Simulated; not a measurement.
# Cu6P2S8, PBEsol: a self-consistent calculation at fixed positions

Program: an electronic-structure code (development build), plane waves with its own PAW datasets. The cell is a known structure type with other elements put in, at an estimated volume. It was generated, and needn't be a real material.

## Input

Lengths are in Å, energies in eV and positions fractional. Keys for the starting density, mixing and convergence are left out.

```yaml
crystal:
  lattice:
    - [7.33733902, 0.0, 0.0]
    - [0.0, 6.34974841, 0.0]
    - [0.0, 0.0, 6.0828319]
  atoms:
    - { symbol: Cu, position: [0.0, 0.167, 0.5] }
    - { symbol: Cu, position: [0.5, 0.833, 0.0] }
    - { symbol: Cu, position: [0.249, 0.331, 0.0] }
    - { symbol: Cu, position: [0.251, 0.669, 0.5] }
    - { symbol: Cu, position: [0.751, 0.331, 0.0] }
    - { symbol: Cu, position: [0.749, 0.669, 0.5] }
    - { symbol: P, position: [0.0, 0.834, 0.0] }
    - { symbol: P, position: [0.5, 0.166, 0.5] }
    - { symbol: S, position: [0.0, 0.832, 0.374] }
    - { symbol: S, position: [0.5, 0.168, 0.874] }
    - { symbol: S, position: [0.0, 0.167, 0.874] }
    - { symbol: S, position: [0.5, 0.833, 0.374] }
    - { symbol: S, position: [0.249, 0.332, 0.376] }
    - { symbol: S, position: [0.251, 0.668, 0.876] }
    - { symbol: S, position: [0.751, 0.332, 0.376] }
    - { symbol: S, position: [0.749, 0.668, 0.876] }
kpoints:
  mp_grid: { grid: [3, 3, 3], shift: [0.0, 0.0, 0.0] }
magnetization:
  spin_polarized: false
scf:
  occupations: { method: tetrahedron }
  lower_state_search: "off"
hamiltonian:
  pseudopotentials: { kind: paw }
  xc: pbesol
basis:
  ecutwfc: 420
```

## Result

- Free energy: -48095.9836 eV per cell, -3005.9990 eV per atom (its zero depends on the PAW datasets)
- Valence electrons: 172
- k-points at the start of the run: 8
- Spin: not polarised

Electrons near each atom are the smooth valence density's integral over a sphere (radii in Å: Cu 1.40, P 1.39, S 1.32). The spheres may overlap, only waves up to 11 Å⁻¹ are summed, and the values aren't ionic charges.

| Atom | Electrons |
|---|---|
| Cu 1 | 18.93 |
| Cu 2 | 18.93 |
| Cu 3 | 18.92 |
| Cu 4 | 18.92 |
| Cu 5 | 18.92 |
| Cu 6 | 18.92 |
| P 7 | 4.67 |
| P 8 | 4.67 |
| S 9 | 5.48 |
| S 10 | 5.48 |
| S 11 | 5.50 |
| S 12 | 5.50 |
| S 13 | 5.47 |
| S 14 | 5.47 |
| S 15 | 5.47 |
| S 16 | 5.47 |

Long-wave Fourier components of the smooth valence density, as its integral over the cell times exp(-iG·r), in electrons:

| h k l | d, Å | Re | Im |
|---|---|---|---|
| 0 1 0 | 6.350 | -12.9 | 0.00 |
| 1 1 0 | 4.801 | 0.00 | -24.3 |
| 1 -1 0 | 4.801 | 0.00 | 24.3 |
| 1 0 1 | 4.683 | -27.1 | -0.08 |
| 1 0 -1 | 4.683 | -27.1 | 0.08 |
| 0 1 1 | 4.393 | 0.16 | -24.0 |
| 0 1 -1 | 4.393 | -0.16 | -24.0 |
| 1 1 1 | 3.769 | -13.5 | 0.00 |
| 1 1 -1 | 3.769 | -13.5 | 0.00 |
| 1 -1 1 | 3.769 | -13.5 | 0.00 |
| 1 -1 -1 | 3.769 | -13.5 | 0.00 |
| 2 0 0 | 3.669 | -27.0 | 0.00 |
| 2 1 0 | 3.177 | 56.9 | 0.00 |
| 2 -1 0 | 3.177 | 56.9 | 0.00 |

This state isn't known to be the ground state.
